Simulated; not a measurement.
# V2F11Cs4Tl2, r2SCAN: a self-consistent calculation at fixed positions

Program: an electronic-structure code (development build), plane waves with its own PAW datasets. The cell is a crystal's, with a point defect. It was generated, and needn't be a real material.

## Input

Lengths are in Å, energies in eV and positions fractional. Keys for the starting density, mixing and convergence are left out.

```yaml
crystal:
  lattice:
    - [-4.823971, 9.565017, 4.654421]
    - [4.636563, -0.100077, 4.667166]
    - [4.623676, 4.725957, -0.08719]
  atoms:
    - { symbol: V, position: [0.995164, 0.008408, 0.985651], spin: 2.0 }
    - { symbol: V, position: [0.498915, 0.504725, 0.002662], spin: 2.0 }
    - { symbol: F, position: [0.400951, 0.605012, 0.202431], spin: 0.0 }
    - { symbol: F, position: [0.90056, 0.112086, 0.202277], spin: 0.0 }
    - { symbol: F, position: [0.109834, 0.898391, 0.211676], spin: 0.0 }
    - { symbol: F, position: [0.608799, 0.40462, 0.207125], spin: 0.0 }
    - { symbol: F, position: [0.104267, 0.894699, 0.805828], spin: 0.0 }
    - { symbol: F, position: [0.389992, 0.603827, 0.787289], spin: 0.0 }
    - { symbol: F, position: [0.895191, 0.112537, 0.771095], spin: 0.0 }
    - { symbol: F, position: [0.095008, 0.306132, 0.818251], spin: 0.0 }
    - { symbol: F, position: [0.603814, 0.812802, 0.789904], spin: 0.0 }
    - { symbol: F, position: [0.395751, 0.19859, 0.186028], spin: 0.0 }
    - { symbol: F, position: [0.897112, 0.696117, 0.213126], spin: 0.0 }
    - { symbol: Cs, position: [0.120427, 0.381744, 0.246765], spin: 0.0 }
    - { symbol: Cs, position: [0.624994, 0.864037, 0.263646], spin: 0.0 }
    - { symbol: Cs, position: [0.372223, 0.133681, 0.751092], spin: 0.0 }
    - { symbol: Cs, position: [0.88067, 0.615387, 0.765166], spin: 0.0 }
    - { symbol: Tl, position: [0.253515, 0.743678, 0.500531], spin: 0.0 }
    - { symbol: Tl, position: [0.756157, 0.261247, 0.49943], spin: 0.0 }
kpoints:
  mp_grid: { grid: [2, 3, 4], shift: [0.5, 0.5, 0.0] }
magnetization:
  spin_polarized: true
scf:
  occupations: { method: fermi_dirac }
hamiltonian:
  pseudopotentials: { kind: paw }
  xc: r2scan
basis:
  ecutwfc: 500
```

## Result

- Free energy: -60423.5945 eV per cell, -3180.1892 eV per atom (its zero depends on the PAW datasets)
- Energy extrapolated to zero smearing: -60423.5155 eV per cell
- Valence electrons: 165
- k-points at the start of the run: 12
- Spin: collinear
- Total spin moment of the cell: about 5.0 μB

Electrons near each atom are the smooth valence density's integral over a sphere (radii in Å: V 1.40, F 0.96, Cs 1.40, Tl 1.40). The spheres may overlap, only waves up to 11 Å⁻¹ are summed, and the values aren't ionic charges. The spin moments are the program's own, from other spheres that don't overlap.

| Atom | Electrons | Spin moment, μB |
|---|---|---|
| V 1 | 12.87 | 1.56 |
| V 2 | 12.67 | 1.77 |
| F 3 | 6.76 | 0.03 |
| F 4 | 6.73 | 0.01 |
| F 5 | 6.70 | 0.01 |
| F 6 | 6.71 | 0.01 |
| F 7 | 6.74 | 0.01 |
| F 8 | 6.71 | 0.01 |
| F 9 | 6.73 | 0.03 |
| F 10 | 6.75 | 0.01 |
| F 11 | 6.73 | 0.01 |
| F 12 | 6.74 | 0.01 |
| F 13 | 6.74 | 0.01 |
| Cs 14 | 6.67 | 0.00 |
| Cs 15 | 6.67 | 0.01 |
| Cs 16 | 6.67 | 0.01 |
| Cs 17 | 6.67 | 0.01 |
| Tl 18 | 11.12 | 0.00 |
| Tl 19 | 11.13 | 0.02 |

Long-wave Fourier components of the smooth valence density, as its integral over the cell times exp(-iG·r), in electrons:

| h k l | d, Å | Re | Im |
|---|---|---|---|
| 1 0 0 | 10.975 | 6.54 | -4.07 |
| 1 0 1 | 5.747 | 5.82 | 3.14 |
| 0 1 0 | 5.695 | 2.65 | 3.44 |
| 0 1 1 | 5.583 | -1.27 | 6.04 |
| 1 -1 0 | 5.495 | 19.8 | 8.41 |
| 2 0 0 | 5.487 | 20.8 | 8.35 |
| 0 0 1 | 5.476 | 21.8 | -5.66 |
| 1 1 1 | 5.343 | 17.4 | -5.62 |
| 2 0 1 | 4.778 | 39.6 | 0.07 |
| 1 1 0 | 4.706 | 41.8 | -3.06 |
| 1 -1 -1 | 4.676 | 53.6 | 3.61 |
| 2 -1 0 | 4.385 | -4.26 | -5.23 |
| 1 0 -1 | 4.343 | -1.91 | -8.30 |
| 2 1 1 | 4.280 | 4.31 | 5.07 |

This state isn't known to be the ground state.
